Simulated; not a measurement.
# ZrCs2Cl6, a composed functional: a self-consistent calculation at fixed positions

Program: an electronic-structure code (development build), plane waves with its own PAW datasets. The cell is strained, with displaced atoms. It was generated, and needn't be a real material.

## Input

Lengths are in Å, energies in eV and positions fractional. Keys for the starting density, mixing and convergence are left out.

```yaml
crystal:
  lattice:
    - [-0.081664, 5.396013, 5.425992]
    - [5.217554, -0.139289, 5.483617]
    - [5.046683, 5.282767, 0.031582]
  atoms:
    - { symbol: Zr, position: [0.990419, 0.017468, 0.964467] }
    - { symbol: Cs, position: [0.226202, 0.270478, 0.267648] }
    - { symbol: Cs, position: [0.755663, 0.799229, 0.721862] }
    - { symbol: Cl, position: [0.793375, 0.223561, 0.261924] }
    - { symbol: Cl, position: [0.277539, 0.722008, 0.228859] }
    - { symbol: Cl, position: [0.248207, 0.779064, 0.729838] }
    - { symbol: Cl, position: [0.739855, 0.26877, 0.772333] }
    - { symbol: Cl, position: [0.228585, 0.245217, 0.814765] }
    - { symbol: Cl, position: [0.738664, 0.763509, 0.246186] }
kpoints:
  mp_grid: { grid: [3, 3, 3], shift: [0.5, 0.0, 0.0] }
magnetization:
  spin_polarized: false
scf:
  occupations: { method: fermi_dirac }
  lower_state_search: "off"
hamiltonian:
  pseudopotentials: { kind: paw }
  xc: { exchange: rpw86, correlation: vwn5 }
basis:
  ecutwfc: 420
```

## Result

- Free energy: -22546.2209 eV per cell, -2505.1357 eV per atom (its zero depends on the PAW datasets)
- Energy extrapolated to zero smearing: -22546.2209 eV per cell
- Valence electrons: 72
- k-points at the start of the run: 14
- Spin: not polarised

Electrons near each atom are the smooth valence density's integral over a sphere (radii in Å: Zr 1.40, Cs 1.40, Cl 1.28). The spheres may overlap, only waves up to 11 Å⁻¹ are summed, and the values aren't ionic charges.

| Atom | Electrons |
|---|---|
| Zr 1 | 9.69 |
| Cs 2 | 6.67 |
| Cs 3 | 6.67 |
| Cl 4 | 6.22 |
| Cl 5 | 6.18 |
| Cl 6 | 6.23 |
| Cl 7 | 6.24 |
| Cl 8 | 6.22 |
| Cl 9 | 6.19 |

Long-wave Fourier components of the smooth valence density, as the integral over the cell of the density times exp(-iG·r), in electrons:

| h k l | d, Å | Re | Im |
|---|---|---|---|
| 0 1 0 | 6.306 | 11.7 | -1.29 |
| 1 0 0 | 6.215 | 11.4 | 0.46 |
| 1 1 1 | 6.086 | 8.44 | 1.66 |
| 0 0 1 | 6.036 | 10.3 | 1.21 |
| 1 1 0 | 5.438 | 8.59 | -1.25 |
| 1 0 1 | 5.404 | 7.35 | -0.06 |
| 0 1 1 | 5.168 | 7.62 | 0.90 |
| 0 1 -1 | 3.841 | 5.94 | -6.63 |
| 1 -1 0 | 3.827 | 7.09 | 6.73 |
| 2 1 1 | 3.825 | 5.97 | -0.20 |
| 1 2 1 | 3.778 | 5.78 | -0.02 |
| 1 0 -1 | 3.716 | 6.63 | -2.56 |
| 1 1 2 | 3.649 | 5.38 | 0.45 |
| 1 -1 1 | 3.301 | 11.1 | 1.70 |

This state isn't known to be the ground state.
